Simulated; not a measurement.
# Fe2O6La2, PBE: a self-consistent calculation at fixed positions

Program: an electronic-structure code (development build), plane waves with its own PAW datasets. The cell is strained, with displaced atoms. It was generated, and needn't be a real material.

## Input

Lengths are in Å, energies in eV and positions fractional. Keys for the starting density, mixing and convergence are left out.

```yaml
crystal:
  lattice:
    - [3.953944, 0.093712, -3.862548]
    - [0.117187, 3.976606, 0.023476]
    - [4.00453, 0.140663, 3.913134]
  atoms:
    - { symbol: Fe, position: [0.018253, 0.52171, 0.509453] }
    - { symbol: Fe, position: [0.496346, 0.49864, 0.997637] }
    - { symbol: O, position: [0.282479, 0.501569, 0.249481] }
    - { symbol: O, position: [0.706752, 0.50484, 0.764016] }
    - { symbol: O, position: [0.257472, 0.44932, 0.769913] }
    - { symbol: O, position: [0.760734, 0.489713, 0.24224] }
    - { symbol: O, position: [0.010622, 0.009689, 0.501152] }
    - { symbol: O, position: [0.511714, 0.000879, 0.999753] }
    - { symbol: La, position: [0.014497, 0.975702, 0.99628] }
    - { symbol: La, position: [0.46792, 0.007145, 0.491949] }
kpoints:
  mp_grid: { grid: [3, 5, 3], shift: [0.0, 0.0, 0.0] }
magnetization:
  spin_polarized: false
scf:
  occupations: { method: fermi_dirac }
  lower_state_search: "off"
hamiltonian:
  pseudopotentials: { kind: paw }
  xc: pbe
basis:
  ecutwfc: 420
```

## Result

- Free energy: -24871.7921 eV per cell, -2487.1792 eV per atom (its zero depends on the PAW datasets)
- Energy extrapolated to zero smearing: -24871.5823 eV per cell
- Valence electrons: 90
- k-points at the start of the run: 23
- Spin: not polarised

Electrons near each atom are the smooth valence density's integral over a sphere (radii in Å: Fe 1.40, O 0.95, La 1.40). The spheres may overlap, only waves up to 11 Å⁻¹ are summed, and the values aren't ionic charges.

| Atom | Electrons |
|---|---|
| Fe 1 | 16.03 |
| Fe 2 | 17.27 |
| O 3 | 5.70 |
| O 4 | 5.68 |
| O 5 | 5.69 |
| O 6 | 5.59 |
| O 7 | 5.65 |
| O 8 | 5.64 |
| La 9 | 8.06 |
| La 10 | 8.11 |

Long-wave Fourier components of the smooth valence density, as its integral over the cell times exp(-iG·r), in electrons:

| h k l | d, Å | Re | Im |
|---|---|---|---|
| 0 0 1 | 5.592 | 1.48 | 0.80 |
| 1 0 0 | 5.524 | -2.47 | -4.22 |
| 1 0 1 | 3.974 | -24.1 | 2.70 |
| 0 1 0 | 3.971 | -24.0 | 0.19 |
| 1 0 -1 | 3.887 | -24.8 | 2.46 |
| 0 1 1 | 3.316 | -0.39 | -1.38 |
| 1 1 0 | 3.276 | 1.16 | 2.49 |
| 1 -1 0 | 3.175 | 3.27 | -2.09 |
| 0 1 -1 | 3.165 | -2.25 | -0.10 |
| 1 1 1 | 2.895 | 20.2 | -1.96 |
| 0 0 2 | 2.796 | 20.3 | 0.88 |
| 1 -1 -1 | 2.794 | 20.2 | -1.65 |
| 1 1 -1 | 2.762 | 19.7 | 0.43 |
| 2 0 0 | 2.762 | 20.2 | -1.97 |

This state isn't known to be the ground state.
